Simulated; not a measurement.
# Mo4N8, PBE: a self-consistent calculation at fixed positions

Program: an electronic-structure code (development build), plane waves with its own PAW datasets. The cell is a known structure type with other elements put in, then strained and with its atoms displaced. It was generated, and needn't be a real material.

## Input

Lengths are in Å, energies in eV and positions fractional. Keys for the starting density, mixing and convergence are left out.

```yaml
crystal:
  lattice:
    - [3.64354, 0.092394, -0.013402]
    - [0.163284, 6.153603, 0.067961]
    - [-1.837927, 0.002665, 4.540454]
  atoms:
    - { symbol: Mo, position: [0.348484, 0.342357, 0.192086] }
    - { symbol: Mo, position: [0.620411, 0.840775, 0.293052] }
    - { symbol: Mo, position: [0.645793, 0.655155, 0.809126] }
    - { symbol: Mo, position: [0.348795, 0.155692, 0.699517] }
    - { symbol: "N", position: [0.218487, 0.028359, 0.032708] }
    - { symbol: "N", position: [0.81752, 0.540173, 0.465252] }
    - { symbol: "N", position: [0.812119, 0.955334, 0.982164] }
    - { symbol: "N", position: [0.195761, 0.456294, 0.533001] }
    - { symbol: "N", position: [0.267258, 0.640823, 0.027507] }
    - { symbol: "N", position: [0.733834, 0.140235, 0.469526] }
    - { symbol: "N", position: [0.737622, 0.355175, 0.986002] }
    - { symbol: "N", position: [0.260429, 0.867852, 0.535925] }
kpoints:
  mp_grid: { grid: [5, 3, 4], shift: [0.0, 0.0, 0.5] }
magnetization:
  spin_polarized: false
scf:
  occupations: { method: fermi_dirac }
  lower_state_search: "off"
hamiltonian:
  pseudopotentials: { kind: paw }
  xc: pbe
basis:
  ecutwfc: 420
```

## Result

- Free energy: -22892.9411 eV per cell, -1907.7451 eV per atom (its zero depends on the PAW datasets)
- Energy extrapolated to zero smearing: -22892.8501 eV per cell
- Valence electrons: 96
- k-points at the start of the run: 30
- Spin: not polarised

Electrons near each atom are the smooth valence density's integral over a sphere (radii in Å: Mo 1.40, N 1.02). The spheres may overlap, only waves up to 11 Å⁻¹ are summed, and the values aren't ionic charges.

| Atom | Electrons |
|---|---|
| Mo 1 | 13.76 |
| Mo 2 | 13.95 |
| Mo 3 | 13.65 |
| Mo 4 | 13.76 |
| N 5 | 5.32 |
| N 6 | 5.39 |
| N 7 | 5.20 |
| N 8 | 5.44 |
| N 9 | 5.21 |
| N 10 | 5.14 |
| N 11 | 5.15 |
| N 12 | 5.16 |

Long-wave Fourier components of the smooth valence density, as its integral over the cell times exp(-iG·r), in electrons:

| h k l | d, Å | Re | Im |
|---|---|---|---|
| 0 1 0 | 6.146 | 0.24 | 0.18 |
| 0 0 1 | 4.533 | 1.64 | -0.82 |
| 0 1 1 | 3.687 | -1.70 | 0.88 |
| 0 1 -1 | 3.610 | -1.97 | 0.83 |
| 1 0 -1 | 3.387 | -1.44 | -0.45 |
| 1 0 0 | 3.368 | -18.0 | -1.54 |
| 0 2 0 | 3.073 | -2.96 | 0.54 |
| 1 1 0 | 3.026 | -13.6 | -1.75 |
| 1 1 -1 | 3.018 | -3.07 | 0.06 |
| 1 -1 -1 | 2.917 | -3.65 | -1.16 |
| 1 -1 0 | 2.886 | 11.1 | -0.05 |
| 0 2 1 | 2.570 | 18.8 | 0.86 |
| 0 2 -1 | 2.518 | -19.4 | 0.38 |
| 1 2 0 | 2.337 | 9.39 | -0.56 |

This state isn't known to be the ground state.
